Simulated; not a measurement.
# SnMn4, a composed functional: a self-consistent calculation at fixed positions

Program: an electronic-structure code (development build), plane waves with its own PAW datasets. The cell is a known structure type with other elements put in, at an estimated volume. It was generated, and needn't be a real material.

## Input

Lengths are in Å, energies in eV and positions fractional. Keys for the starting density, mixing and convergence are left out.

```yaml
crystal:
  lattice:
    - [4.183289, 0.0, 0.0]
    - [0.0, 4.183289, 0.0]
    - [0.0, 0.0, 4.183289]
  atoms:
    - { symbol: Sn, position: [0.0, 0.0, 0.0] }
    - { symbol: Mn, position: [0.5, 0.5, 0.5] }
    - { symbol: Mn, position: [0.0, 0.5, 0.5] }
    - { symbol: Mn, position: [0.5, 0.0, 0.5] }
    - { symbol: Mn, position: [0.5, 0.5, 0.0] }
kpoints:
  mp_grid: { grid: [4, 4, 4], shift: [0.0, 0.0, 0.0] }
magnetization:
  spin_polarized: false
scf:
  occupations: { method: fermi_dirac }
  lower_state_search: "off"
hamiltonian:
  pseudopotentials: { kind: paw }
  xc: { exchange: r2scan, correlation: pbe }
basis:
  ecutwfc: 500
```

## Result

- Free energy: -21645.1434 eV per cell, -4329.0287 eV per atom (its zero depends on the PAW datasets)
- Energy extrapolated to zero smearing: -21645.0354 eV per cell
- Valence electrons: 74
- k-points at the start of the run: 10
- Spin: not polarised

Electrons near each atom are the smooth valence density's integral over a sphere (radii in Å: Sn 1.40, Mn 1.40). The spheres may overlap, only waves up to 11 Å⁻¹ are summed, and the values aren't ionic charges.

| Atom | Electrons |
|---|---|
| Sn 1 | 12.15 |
| Mn 2 | 16.43 |
| Mn 3 | 14.96 |
| Mn 4 | 14.96 |
| Mn 5 | 14.96 |

Long-wave Fourier components of the smooth valence density, as its integral over the cell times exp(-iG·r), in electrons:

| h k l | d, Å | Re | Im |
|---|---|---|---|
| 0 0 1 | 4.183 | -14.3 | 0.00 |
| 0 1 0 | 4.183 | -14.3 | 0.00 |
| 1 0 0 | 4.183 | -14.3 | 0.00 |
| 0 1 1 | 2.958 | 8.06 | 0.00 |
| 0 1 -1 | 2.958 | 8.06 | 0.00 |
| 1 0 1 | 2.958 | 8.06 | 0.00 |
| 1 0 -1 | 2.958 | 8.06 | 0.00 |
| 1 1 0 | 2.958 | 8.06 | 0.00 |
| 1 -1 0 | 2.958 | 8.06 | 0.00 |
| 1 1 1 | 2.415 | 24.3 | 0.00 |
| 1 1 -1 | 2.415 | 24.3 | 0.00 |
| 1 -1 1 | 2.415 | 24.3 | 0.00 |
| 1 -1 -1 | 2.415 | 24.3 | 0.00 |
| 0 0 2 | 2.092 | 36.7 | 0.00 |

This state isn't known to be the ground state.
